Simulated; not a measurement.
# Te4Rb4N2, HSE06: a self-consistent calculation at fixed positions

Program: an electronic-structure code (development build), plane waves with its own PAW datasets. The cell is a known structure type with other elements put in, at an estimated volume. It was generated, and needn't be a real material.

## Input

Lengths are in Å, energies in eV and positions fractional. Keys for the starting density, mixing and convergence are left out.

```yaml
crystal:
  lattice:
    - [0.0, 0.0, 6.973883]
    - [7.587763, 0.0, 0.0]
    - [3.793882, 7.156018, -3.486942]
  atoms:
    - { symbol: Te, position: [0.8911, 0.31, 0.7822] }
    - { symbol: Te, position: [0.1089, 0.69, 0.2178] }
    - { symbol: Te, position: [0.6089, 0.0922, 0.2178] }
    - { symbol: Te, position: [0.3911, 0.9078, 0.7822] }
    - { symbol: Rb, position: [0.1445, 0.1835, 0.289] }
    - { symbol: Rb, position: [0.8555, 0.8165, 0.711] }
    - { symbol: Rb, position: [0.3555, 0.4725, 0.711] }
    - { symbol: Rb, position: [0.6445, 0.5275, 0.289] }
    - { symbol: "N", position: [0.25, 0.0, 0.0] }
    - { symbol: "N", position: [0.75, 0.0, 0.0] }
kpoints:
  mp_grid: { grid: [2, 2, 2], shift: [0, 0, 0] }
magnetization:
  spin_polarized: false
scf:
  occupations: { method: fermi_dirac }
hamiltonian:
  pseudopotentials: { kind: paw }
  xc: hse06
basis:
  ecutwfc: 420
```

## Result

The hybrid ran on the mesh above. Its free energy and density were then corrected to a 3×3×3 mesh, by adding the change that a PBE run showed between the two meshes.

- Free energy: -41779.1939 eV per cell, -4177.9194 eV per atom (its zero depends on the PAW datasets)
- Valence electrons: 110
- k-points at the start of the run: 5
- Spin: not polarised

Electrons near each atom are the smooth valence density's integral over a sphere (radii in Å: Te 1.40, Rb 1.40, N 1.02). The spheres may overlap, only waves up to 11 Å⁻¹ are summed, and the values aren't ionic charges.

| Atom | Electrons |
|---|---|
| Te 1 | 13.96 |
| Te 2 | 13.96 |
| Te 3 | 13.96 |
| Te 4 | 13.96 |
| Rb 5 | 7.46 |
| Rb 6 | 7.46 |
| Rb 7 | 7.46 |
| Rb 8 | 7.46 |
| N 9 | 4.17 |
| N 10 | 4.17 |

Long-wave Fourier components of the smooth valence density, as its integral over the cell times exp(-iG·r), in electrons:

| h k l | d, Å | Re | Im |
|---|---|---|---|
| 0 0 1 | 7.156 | 13.8 | 0.00 |
| 0 1 0 | 6.704 | 14.1 | 0.00 |
| 0 1 1 | 6.704 | 14.1 | 0.00 |
| 1 1 1 | 4.172 | 24.6 | 0.00 |
| 1 1 -1 | 4.172 | -24.6 | 0.00 |
| 1 -1 0 | 4.172 | -24.6 | 0.00 |
| 1 -1 -2 | 4.172 | 24.6 | 0.00 |
| 0 1 -1 | 4.039 | 10.7 | 0.00 |
| 0 1 2 | 4.039 | 10.7 | 0.00 |
| 0 2 1 | 3.794 | -40.9 | 0.00 |
| 0 0 2 | 3.578 | -50.1 | 0.00 |
| 2 0 -1 | 3.487 | 54.7 | 0.00 |
| 0 2 0 | 3.352 | 2.77 | 0.00 |
| 0 2 2 | 3.352 | 2.77 | 0.00 |

This state isn't known to be the ground state.
